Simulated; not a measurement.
# Ti2CaP2, r2SCAN: a self-consistent calculation at fixed positions

Program: an electronic-structure code (development build), plane waves with its own PAW datasets. The cell is a known structure type with other elements put in, at an estimated volume. It was generated, and needn't be a real material.

## Input

Lengths are in Å, energies in eV and positions fractional. Keys for the starting density, mixing and convergence are left out.

```yaml
crystal:
  lattice:
    - [2.010438, 3.482181, 0.0]
    - [-2.010438, 3.482181, 0.0]
    - [0.0, 0.0, 6.609956]
  atoms:
    - { symbol: Ti, position: [0.3333, 0.3334, 0.6369] }
    - { symbol: Ti, position: [0.6667, 0.6666, 0.3631] }
    - { symbol: Ca, position: [0.0, 0.0, 0.0] }
    - { symbol: P, position: [0.3333, 0.3334, 0.2405] }
    - { symbol: P, position: [0.6667, 0.6666, 0.7595] }
kpoints:
  mp_grid: { grid: [5, 5, 3], shift: [0.0, 0.0, 0.5] }
magnetization:
  spin_polarized: false
scf:
  occupations: { method: methfessel_paxton, width: 0.1649 }
  lower_state_search: "off"
hamiltonian:
  pseudopotentials: { kind: paw }
  xc: r2scan
basis:
  ecutwfc: 500
```

## Result

- Free energy: -8353.9308 eV per cell, -1670.7862 eV per atom (its zero depends on the PAW datasets)
- Energy extrapolated to zero smearing: -8353.9264 eV per cell
- Valence electrons: 44
- k-points at the start of the run: 24
- Spin: not polarised

Electrons near each atom are the smooth valence density's integral over a sphere (radii in Å: Ti 1.40, Ca 1.40, P 1.39). The spheres may overlap, only waves up to 11 Å⁻¹ are summed, and the values aren't ionic charges.

| Atom | Electrons |
|---|---|
| Ti 1 | 10.99 |
| Ti 2 | 10.99 |
| Ca 3 | 8.64 |
| P 4 | 4.87 |
| P 5 | 4.87 |

Long-wave Fourier components of the smooth valence density, as its integral over the cell times exp(-iG·r), in electrons:

| h k l | d, Å | Re | Im |
|---|---|---|---|
| 0 0 1 | 6.610 | -4.80 | 0.00 |
| 1 0 0 | 3.482 | -4.23 | 0.00 |
| 1 1 0 | 3.482 | -4.23 | 0.00 |
| 0 1 0 | 3.482 | -4.24 | 0.00 |
| 0 0 2 | 3.305 | -0.59 | 0.00 |
| 1 0 1 | 3.081 | 16.9 | 0.00 |
| 1 0 -1 | 3.081 | 4.17 | 0.00 |
| 1 1 1 | 3.081 | 4.17 | 0.00 |
| 1 1 -1 | 3.081 | 16.9 | 0.00 |
| 0 1 1 | 3.081 | 16.9 | 0.00 |
| 0 1 -1 | 3.081 | 4.18 | 0.00 |
| 1 0 2 | 2.397 | -3.97 | 0.00 |
| 1 0 -2 | 2.397 | 16.7 | 0.00 |
| 1 1 2 | 2.397 | 16.7 | 0.00 |

This state isn't known to be the ground state.
